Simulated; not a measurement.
# Br6TeK2, PBE: a self-consistent calculation at fixed positions

Program: an electronic-structure code (development build), plane waves with its own PAW datasets. The cell is strained, with displaced atoms. It was generated, and needn't be a real material.

## Input

Lengths are in Å, energies in eV and positions fractional. Keys for the starting density, mixing and convergence are left out.

```yaml
crystal:
  lattice:
    - [0.241857, 5.024185, 5.071845]
    - [5.672053, -0.014803, 5.328505]
    - [5.722342, 5.331134, -0.065092]
  atoms:
    - { symbol: Br, position: [0.762375, 0.242963, 0.260002] }
    - { symbol: Br, position: [0.258508, 0.740425, 0.255372] }
    - { symbol: Br, position: [0.244394, 0.758087, 0.757077] }
    - { symbol: Br, position: [0.740449, 0.261021, 0.763649] }
    - { symbol: Br, position: [0.245056, 0.246256, 0.751486] }
    - { symbol: Br, position: [0.731331, 0.760216, 0.253323] }
    - { symbol: Te, position: [0.016622, 0.990777, 0.990275] }
    - { symbol: K, position: [0.257468, 0.250439, 0.244347] }
    - { symbol: K, position: [0.763044, 0.744526, 0.743329] }
kpoints:
  mp_grid: { grid: [3, 3, 3], shift: [0.5, 0.0, 0.5] }
magnetization:
  spin_polarized: false
scf:
  occupations: { method: fermi_dirac }
  lower_state_search: "off"
hamiltonian:
  pseudopotentials: { kind: paw }
  xc: pbe
basis:
  ecutwfc: 420
```

## Result

- Free energy: -26763.2891 eV per cell, -2973.6988 eV per atom (its zero depends on the PAW datasets)
- Energy extrapolated to zero smearing: -26763.2891 eV per cell
- Valence electrons: 76
- k-points at the start of the run: 14
- Spin: not polarised

Electrons near each atom are the smooth valence density's integral over a sphere (radii in Å: Br 1.40, Te 1.40, K 1.40). The spheres may overlap, only waves up to 11 Å⁻¹ are summed, and the values aren't ionic charges.

| Atom | Electrons |
|---|---|
| Br 1 | 6.03 |
| Br 2 | 6.08 |
| Br 3 | 6.08 |
| Br 4 | 6.09 |
| Br 5 | 6.11 |
| Br 6 | 6.07 |
| Te 7 | 13.94 |
| K 8 | 7.78 |
| K 9 | 7.78 |

Long-wave Fourier components of the smooth valence density, as its integral over the cell times exp(-iG·r), in electrons:

| h k l | d, Å | Re | Im |
|---|---|---|---|
| 0 0 1 | 6.313 | 13.7 | 0.64 |
| 0 1 0 | 6.234 | 13.6 | 0.71 |
| 1 1 1 | 6.187 | 13.9 | 0.13 |
| 1 0 0 | 5.835 | 13.0 | -1.30 |
| 0 1 1 | 5.567 | 9.50 | 0.30 |
| 1 1 0 | 5.223 | 9.28 | -0.75 |
| 1 0 1 | 5.172 | 9.13 | 0.23 |
| 1 1 2 | 3.900 | 14.9 | 3.51 |
| 1 2 1 | 3.883 | 14.7 | 0.88 |
| 0 1 -1 | 3.797 | 14.7 | -0.31 |
| 1 0 -1 | 3.739 | 14.4 | -3.49 |
| 1 -1 0 | 3.687 | 14.4 | -1.88 |
| 2 1 1 | 3.564 | 14.3 | -2.96 |
| 1 2 2 | 3.382 | 10.9 | 1.26 |

This state isn't known to be the ground state.
